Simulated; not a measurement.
# MoN2H6S2, r2SCANh: a self-consistent calculation at fixed positions

Program: an electronic-structure code (development build), plane waves with its own PAW datasets. The system is an isolated atom, molecule or cluster in a periodic box.

## Input

Lengths are in Å, energies in eV and positions fractional. Keys for the starting density, mixing and convergence are left out.

```yaml
crystal:
  lattice:
    - [12.901856, 0.0, 0.0]
    - [0.0, 13.367904, 0.0]
    - [0.0, 0.0, 13.191581]
  atoms:
    - { symbol: Mo, position: [0.481079463, 0.452847933, 0.545092238] }
    - { symbol: "N", position: [0.395643342, 0.609305545, 0.575510943] }
    - { symbol: H, position: [0.457225515, 0.66946999, 0.585656074] }
    - { symbol: H, position: [0.364970222, 0.630748896, 0.516623859] }
    - { symbol: H, position: [0.342469603, 0.603376745, 0.642881789] }
    - { symbol: "N", position: [0.44456726, 0.407181691, 0.381437267] }
    - { symbol: H, position: [0.464328639, 0.447965136, 0.334948001] }
    - { symbol: H, position: [0.471512612, 0.33053001, 0.372140192] }
    - { symbol: H, position: [0.355629752, 0.38257467, 0.382413719] }
    - { symbol: S, position: [0.429793027, 0.340426629, 0.665051999] }
    - { symbol: S, position: [0.657530397, 0.478787564, 0.562413657] }
kpoints:
  mp_grid: { grid: [1, 1, 1], shift: [0, 0, 0] }
magnetization:
  spin_polarized: false
scf:
  occupations: { method: fermi_dirac }
hamiltonian:
  pseudopotentials: { kind: paw }
  xc: r2scanh
basis:
  ecutwfc: 500
```

## Result

- Free energy: -7641.8090 eV per cell, -694.7099 eV per atom (its zero depends on the PAW datasets)
- Valence electrons: 42
- k-points at the start of the run: 1
- Spin: not polarised

Electrons near each atom are the smooth valence density's integral over a sphere (radii in Å: Mo 1.40, N 1.02, H 0.66, S 1.32). The spheres may overlap, only waves up to 11 Å⁻¹ are summed, and the values aren't ionic charges.

| Atom | Electrons |
|---|---|
| Mo 1 | 12.47 |
| N 2 | 5.37 |
| H 3 | 0.76 |
| H 4 | 1.18 |
| H 5 | 0.76 |
| N 6 | 5.43 |
| H 7 | 1.31 |
| H 8 | 0.83 |
| H 9 | 0.69 |
| S 10 | 5.21 |
| S 11 | 5.18 |

Long-wave Fourier components of the smooth valence density, as its integral over the cell times exp(-iG·r), in electrons:

| h k l | d, Å | Re | Im |
|---|---|---|---|
| 0 1 0 | 13.368 | -33.7 | -9.13 |
| 0 0 1 | 13.192 | -33.4 | 9.48 |
| 1 0 0 | 12.902 | -34.7 | -6.39 |
| 0 1 1 | 9.390 | 28.0 | -1.15 |
| 0 1 -1 | 9.390 | 27.2 | 12.2 |
| 1 1 0 | 9.283 | 27.2 | 12.1 |
| 1 -1 0 | 9.283 | 28.2 | -5.08 |
| 1 0 1 | 9.224 | 28.6 | -3.11 |
| 1 0 -1 | 9.224 | 26.6 | 11.2 |
| 1 1 1 | 7.592 | -23.6 | -1.85 |
| 1 1 -1 | 7.592 | -23.0 | -13.1 |
| 1 -1 1 | 7.592 | -21.6 | 7.44 |
| 1 -1 -1 | 7.592 | -22.8 | -0.92 |
| 0 2 0 | 6.684 | 15.8 | 12.4 |

This state isn't known to be the ground state.
